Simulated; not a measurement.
# NAl, BLYP: a self-consistent calculation at fixed positions

Program: an electronic-structure code (development build), plane waves with its own PAW datasets. The cell matches entry 1523095 of the Crystallography Open Database, at 0.969 times its volume per atom.

## Input

Lengths are in Å, energies in eV and positions fractional. Keys for the starting density, mixing and convergence are left out.

```yaml
crystal:
  lattice:
    - [0.0, 1.95701945, 1.95701945]
    - [1.95701945, 0.0, 1.95701945]
    - [1.95701945, 1.95701945, 0.0]
  atoms:
    - { symbol: "N", position: [0.5, 0.5, 0.5] }
    - { symbol: Al, position: [0.0, 0.0, 0.0] }
kpoints:
  mp_grid: { grid: [8, 8, 8], shift: [0.0, 0.0, 0.0] }
magnetization:
  spin_polarized: false
scf:
  occupations: { method: fermi_dirac }
  lower_state_search: "off"
hamiltonian:
  pseudopotentials: { kind: paw }
  xc: blyp
basis:
  ecutwfc: 420
```

## Result

- Free energy: -928.2455 eV per cell, -464.1228 eV per atom (its zero depends on the PAW datasets)
- Energy extrapolated to zero smearing: -928.2455 eV per cell
- Valence electrons: 8
- k-points at the start of the run: 29
- Spin: not polarised

Electrons near each atom are the smooth valence density's integral over a sphere (radii in Å: N 1.02, Al 1.40). The spheres may overlap, only waves up to 11 Å⁻¹ are summed, and the values aren't ionic charges.

| Atom | Electrons |
|---|---|
| N 1 | 5.40 |
| Al 2 | 3.96 |

Long-wave Fourier components of the smooth valence density, as its integral over the cell times exp(-iG·r), in electrons:

| h k l | d, Å | Re | Im |
|---|---|---|---|
| 0 1 0 | 2.260 | -2.65 | 0.00 |
| 1 0 0 | 2.260 | -2.65 | 0.00 |
| 0 0 1 | 2.260 | -2.65 | 0.00 |
| 1 1 1 | 2.260 | -2.65 | 0.00 |
| 1 1 0 | 1.957 | 2.04 | 0.00 |
| 0 1 1 | 1.957 | 2.04 | 0.00 |
| 1 0 1 | 1.957 | 2.04 | 0.00 |
| 1 -1 0 | 1.384 | 0.69 | 0.00 |
| 0 1 -1 | 1.384 | 0.69 | 0.00 |
| 1 0 -1 | 1.384 | 0.69 | 0.00 |
| 1 2 1 | 1.384 | 0.69 | 0.00 |
| 2 1 1 | 1.384 | 0.69 | 0.00 |
| 1 1 2 | 1.384 | 0.69 | 0.00 |
| 0 2 1 | 1.180 | -0.45 | 0.00 |

This state isn't known to be the ground state.
